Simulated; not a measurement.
# CrHgK2Se4, PBE +U: a self-consistent calculation at fixed positions

Program: an electronic-structure code (development build), plane waves with its own PAW datasets. The cell is a known structure type with other elements put in, at an estimated volume. It was generated, and needn't be a real material.

## Input

Lengths are in Å, energies in eV and positions fractional. Keys for the starting density, mixing and convergence are left out.

```yaml
crystal:
  lattice:
    - [-3.95762, 3.95762, 3.409015]
    - [3.95762, -3.95762, 3.409015]
    - [3.95762, 3.95762, -3.409015]
  atoms:
    - { symbol: Cr, position: [0.5, 0.5, 0.0] }
    - { symbol: Hg, position: [0.0, 0.0, 0.0] }
    - { symbol: K, position: [0.5, 0.0, 0.5] }
    - { symbol: K, position: [0.0, 0.5, 0.5] }
    - { symbol: Se, position: [0.5641, 0.5641, 0.6556] }
    - { symbol: Se, position: [0.4359, 0.0915, 0.0] }
    - { symbol: Se, position: [0.9085, 0.9085, 0.3444] }
    - { symbol: Se, position: [0.0915, 0.4359, 0.0] }
kpoints:
  mp_grid: { grid: [4, 4, 3], shift: [0.0, 0.0, 0.5] }
magnetization:
  spin_polarized: true
scf:
  occupations: { method: fermi_dirac, width: 0.0834 }
hamiltonian:
  pseudopotentials: { kind: paw }
  xc: pbe
  hubbard:
    projectors: all-electron-ortho-atomic
    sites: [{ species: Cr, l: d, u_eff: 1.51 }]
    double_counting: amf
basis:
  ecutwfc: 420
```

## Result

- Free energy: -42147.9483 eV per cell, -5268.4935 eV per atom (its zero depends on the PAW datasets)
- Energy extrapolated to zero smearing: -42147.9438 eV per cell
- Valence electrons: 116
- k-points at the start of the run: 17
- Spin: collinear
- Total spin moment of the cell: about 2.0 μB

Electrons near each atom are the smooth valence density's integral over a sphere (radii in Å: Cr 1.40, Hg 1.40, K 1.40, Se 1.40). The spheres may overlap, only waves up to 11 Å⁻¹ are summed, and the values aren't ionic charges. The spin moments are the program's own, from other spheres that don't overlap.

| Atom | Electrons | Spin moment, μB |
|---|---|---|
| Cr 1 | 13.04 | 2.08 |
| Hg 2 | 18.65 | 0.00 |
| K 3 | 7.83 | 0.00 |
| K 4 | 7.83 | 0.00 |
| Se 5 | 14.99 | -0.05 |
| Se 6 | 14.99 | -0.05 |
| Se 7 | 14.99 | -0.05 |
| Se 8 | 14.99 | -0.05 |

Eigenvalues of the Hubbard occupation matrices (spin up; spin down):

- Cr 1 3d: 0.49 0.51 0.51 0.98 0.99; 0.11 0.14 0.29 0.36 0.36

Long-wave Fourier components of the smooth valence density, as its integral over the cell times exp(-iG·r), in electrons:

| h k l | d, Å | Re | Im |
|---|---|---|---|
| 0 0 1 | 5.597 | 27.3 | 0.00 |
| 1 -1 0 | 5.597 | 27.3 | 0.00 |
| 0 1 0 | 5.166 | 2.66 | 0.00 |
| 0 1 -1 | 5.166 | 2.66 | 0.00 |
| 1 0 0 | 5.166 | 2.66 | 0.00 |
| 1 0 -1 | 5.166 | 2.66 | 0.00 |
| 1 -1 1 | 3.958 | 9.82 | 0.00 |
| 1 -1 -1 | 3.958 | 9.82 | 0.00 |
| 1 1 -1 | 3.409 | -11.5 | 0.00 |
| 0 1 1 | 3.142 | 4.43 | -32.8 |
| 0 1 -2 | 3.142 | 4.43 | -32.8 |
| 1 0 1 | 3.142 | 4.43 | -32.8 |
| 1 0 -2 | 3.142 | 4.43 | -32.8 |
| 1 -2 0 | 3.142 | 4.43 | -32.8 |

This state isn't known to be the ground state.
